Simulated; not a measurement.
# Ba2Fe4S6, BLYP: a self-consistent calculation at fixed positions

Program: an electronic-structure code (development build), plane waves with its own PAW datasets. The cell is strained, with displaced atoms. It was generated, and needn't be a real material.

## Input

Lengths are in Å, energies in eV and positions fractional. Keys for the starting density, mixing and convergence are left out.

```yaml
crystal:
  lattice:
    - [4.371862, 5.592749, -0.010336]
    - [4.337434, -5.565795, -0.007943]
    - [0.011, 0.001127, -5.27976]
  atoms:
    - { symbol: Ba, position: [0.696725, 0.306625, 0.754596] }
    - { symbol: Ba, position: [0.321034, 0.68536, 0.243951] }
    - { symbol: Fe, position: [0.842946, 0.837294, 0.993125] }
    - { symbol: Fe, position: [0.159233, 0.165429, 0.518742] }
    - { symbol: Fe, position: [0.154556, 0.146822, 0.005324] }
    - { symbol: Fe, position: [0.84271, 0.841999, 0.495259] }
    - { symbol: S, position: [0.588137, 0.826617, 0.744001] }
    - { symbol: S, position: [0.423902, 0.173592, 0.235739] }
    - { symbol: S, position: [0.832483, 0.579029, 0.254923] }
    - { symbol: S, position: [0.179558, 0.427253, 0.744614] }
    - { symbol: S, position: [0.117348, 0.896228, 0.750677] }
    - { symbol: S, position: [0.887827, 0.125506, 0.267691] }
kpoints:
  mp_grid: { grid: [3, 3, 4], shift: [0.0, 0.5, 0.0] }
magnetization:
  spin_polarized: false
scf:
  occupations: { method: fermi_dirac }
  lower_state_search: "off"
hamiltonian:
  pseudopotentials: { kind: paw }
  xc: blyp
basis:
  ecutwfc: 420
```

## Result

- Free energy: -35340.2420 eV per cell, -2945.0202 eV per atom (its zero depends on the PAW datasets)
- Energy extrapolated to zero smearing: -35340.0634 eV per cell
- Valence electrons: 120
- k-points at the start of the run: 19
- Spin: not polarised

Electrons near each atom are the smooth valence density's integral over a sphere (radii in Å: Ba 1.40, Fe 1.40, S 1.32). The spheres may overlap, only waves up to 11 Å⁻¹ are summed, and the values aren't ionic charges.

| Atom | Electrons |
|---|---|
| Ba 1 | 7.33 |
| Ba 2 | 7.32 |
| Fe 3 | 15.95 |
| Fe 4 | 16.05 |
| Fe 5 | 16.03 |
| Fe 6 | 16.05 |
| S 7 | 5.45 |
| S 8 | 5.37 |
| S 9 | 5.41 |
| S 10 | 5.42 |
| S 11 | 5.60 |
| S 12 | 5.47 |

Long-wave Fourier components of the smooth valence density, as its integral over the cell times exp(-iG·r), in electrons:

| h k l | d, Å | Re | Im |
|---|---|---|---|
| 1 0 0 | 6.886 | 30.3 | 0.40 |
| 0 1 0 | 6.845 | 29.8 | -0.04 |
| 1 -1 0 | 5.579 | 48.9 | 0.14 |
| 0 0 1 | 5.280 | -0.01 | 1.43 |
| 1 1 0 | 4.355 | -15.8 | -0.60 |
| 1 0 1 | 4.197 | -1.24 | 0.65 |
| 0 1 1 | 4.187 | 3.19 | 2.06 |
| 1 0 -1 | 4.183 | 0.45 | -1.52 |
| 0 1 -1 | 4.175 | -1.39 | -0.24 |
| 1 -1 1 | 3.836 | -1.05 | -0.91 |
| 1 -1 -1 | 3.834 | 0.64 | -3.88 |
| 2 0 0 | 3.443 | -24.8 | 0.65 |
| 2 -1 0 | 3.428 | 33.8 | -1.56 |
| 0 2 0 | 3.422 | -25.0 | -0.95 |

This state isn't known to be the ground state.
